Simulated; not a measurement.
# CdHgO2, r2SCAN: a self-consistent calculation at fixed positions

Program: an electronic-structure code (development build), plane waves with its own PAW datasets. The cell is strained, with displaced atoms. It was generated, and needn't be a real material.

## Input

Lengths are in Å, energies in eV and positions fractional. Keys for the starting density, mixing and convergence are left out.

```yaml
crystal:
  lattice:
    - [3.00866, 1.764711, -0.053165]
    - [3.014141, -1.774131, -0.019819]
    - [0.203431, 0.056542, -5.893415]
  atoms:
    - { symbol: Cd, position: [0.004273, 0.972406, 0.009921] }
    - { symbol: Hg, position: [0.555156, 0.411637, 0.448633] }
    - { symbol: O, position: [0.306682, 0.34335, 0.174229] }
    - { symbol: O, position: [0.750263, 0.633938, 0.774422] }
kpoints:
  mp_grid: { grid: [6, 6, 3], shift: [0.5, 0.0, 0.5] }
magnetization:
  spin_polarized: false
scf:
  occupations: { method: fermi_dirac, width: 0.0735 }
  lower_state_search: "off"
hamiltonian:
  pseudopotentials: { kind: paw }
  xc: r2scan
basis:
  ecutwfc: 500
```

## Result

- Free energy: -23230.3168 eV per cell, -5807.5792 eV per atom (its zero depends on the PAW datasets)
- Energy extrapolated to zero smearing: -23230.3167 eV per cell
- Valence electrons: 52
- k-points at the start of the run: 54
- Spin: not polarised

Electrons near each atom are the smooth valence density's integral over a sphere (radii in Å: Cd 1.40, Hg 1.40, O 0.95). The spheres may overlap, only waves up to 11 Å⁻¹ are summed, and the values aren't ionic charges.

| Atom | Electrons |
|---|---|
| Cd 1 | 18.69 |
| Hg 2 | 18.63 |
| O 3 | 5.70 |
| O 4 | 5.48 |

Long-wave Fourier components of the smooth valence density, as its integral over the cell times exp(-iG·r), in electrons:

| h k l | d, Å | Re | Im |
|---|---|---|---|
| 0 0 1 | 5.890 | 4.64 | -5.94 |
| 0 1 0 | 3.055 | -2.86 | -4.73 |
| 1 0 0 | 3.045 | 0.16 | 4.19 |
| 1 1 0 | 3.008 | 19.5 | 5.18 |
| 0 0 2 | 2.945 | 16.1 | 3.45 |
| 1 0 1 | 2.750 | 15.9 | -1.29 |
| 1 1 1 | 2.731 | 6.83 | -4.57 |
| 0 1 1 | 2.720 | 12.1 | 8.37 |
| 0 1 -1 | 2.704 | 27.9 | 5.09 |
| 1 0 -1 | 2.662 | 27.9 | -8.91 |
| 1 1 -1 | 2.630 | -6.06 | 5.79 |
| 1 0 2 | 2.160 | -1.28 | -4.54 |
| 1 1 2 | 2.155 | 22.4 | 8.30 |
| 0 1 2 | 2.128 | 7.08 | -7.50 |

This state isn't known to be the ground state.
